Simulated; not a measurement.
# NBH2, LC-ωPBE: a self-consistent calculation at fixed positions

Program: an electronic-structure code (development build), plane waves with its own PAW datasets. The system is an isolated atom, molecule or cluster in a periodic box.

## Input

Lengths are in Å, energies in eV and positions fractional. Keys for the starting density, mixing and convergence are left out.

```yaml
crystal:
  lattice:
    - [8.855197, 0.0, 0.0]
    - [0.0, 10.936565, 0.0]
    - [0.0, 0.0, 7.815786]
  atoms:
    - { symbol: "N", position: [0.446383159, 0.586065477, 0.483030064], spin: 0.5 }
    - { symbol: B, position: [0.455161629, 0.456099229, 0.506217536], spin: 0.5 }
    - { symbol: H, position: [0.553616841, 0.637064699, 0.480317547] }
    - { symbol: H, position: [0.454257587, 0.362935301, 0.519682453] }
kpoints:
  mp_grid: { grid: [1, 1, 1], shift: [0, 0, 0] }
magnetization:
  spin_polarized: true
scf:
  occupations: { method: fermi_dirac }
hamiltonian:
  pseudopotentials: { kind: paw }
  xc: lc_wpbe
basis:
  ecutwfc: 420
total_charge: -1
```

## Result

- Free energy: -572.6056 eV per cell, -143.1514 eV per atom (its zero depends on the PAW datasets)
- Energy extrapolated to zero smearing: -572.6056 eV per cell
- Valence electrons: 11
- k-points at the start of the run: 1
- Spin: collinear, with every site's spin moment under 0.01 μB

Electrons near each atom are the smooth valence density's integral over a sphere (radii in Å: N 1.02, B 1.15, H 0.66). The spheres may overlap, only waves up to 11 Å⁻¹ are summed, and the values aren't ionic charges.

| Atom | Electrons |
|---|---|
| N 1 | 5.02 |
| B 2 | 3.34 |
| H 3 | 0.79 |
| H 4 | 0.92 |

Long-wave Fourier components of the smooth valence density, as its integral over the cell times exp(-iG·r), in electrons:

| h k l | d, Å | Re | Im |
|---|---|---|---|
| 0 1 0 | 10.937 | -8.03 | 1.82 |
| 1 0 0 | 8.855 | -8.82 | -2.38 |
| 0 0 1 | 7.816 | -9.05 | -0.43 |
| 1 1 0 | 6.882 | 7.59 | 0.32 |
| 1 -1 0 | 6.882 | 6.86 | 3.77 |
| 0 1 1 | 6.359 | 7.82 | -1.45 |
| 0 1 -1 | 6.359 | 6.95 | -2.17 |
| 1 0 1 | 5.860 | 8.01 | 2.61 |
| 1 0 -1 | 5.860 | 8.19 | 1.84 |
| 0 2 0 | 5.468 | 3.85 | -3.02 |
| 1 1 1 | 5.165 | -7.24 | -0.69 |
| 1 1 -1 | 5.165 | -6.63 | 0.14 |
| 1 -1 1 | 5.165 | -5.80 | -3.68 |
| 1 -1 -1 | 5.165 | -6.74 | -3.24 |

This state isn't known to be the ground state.
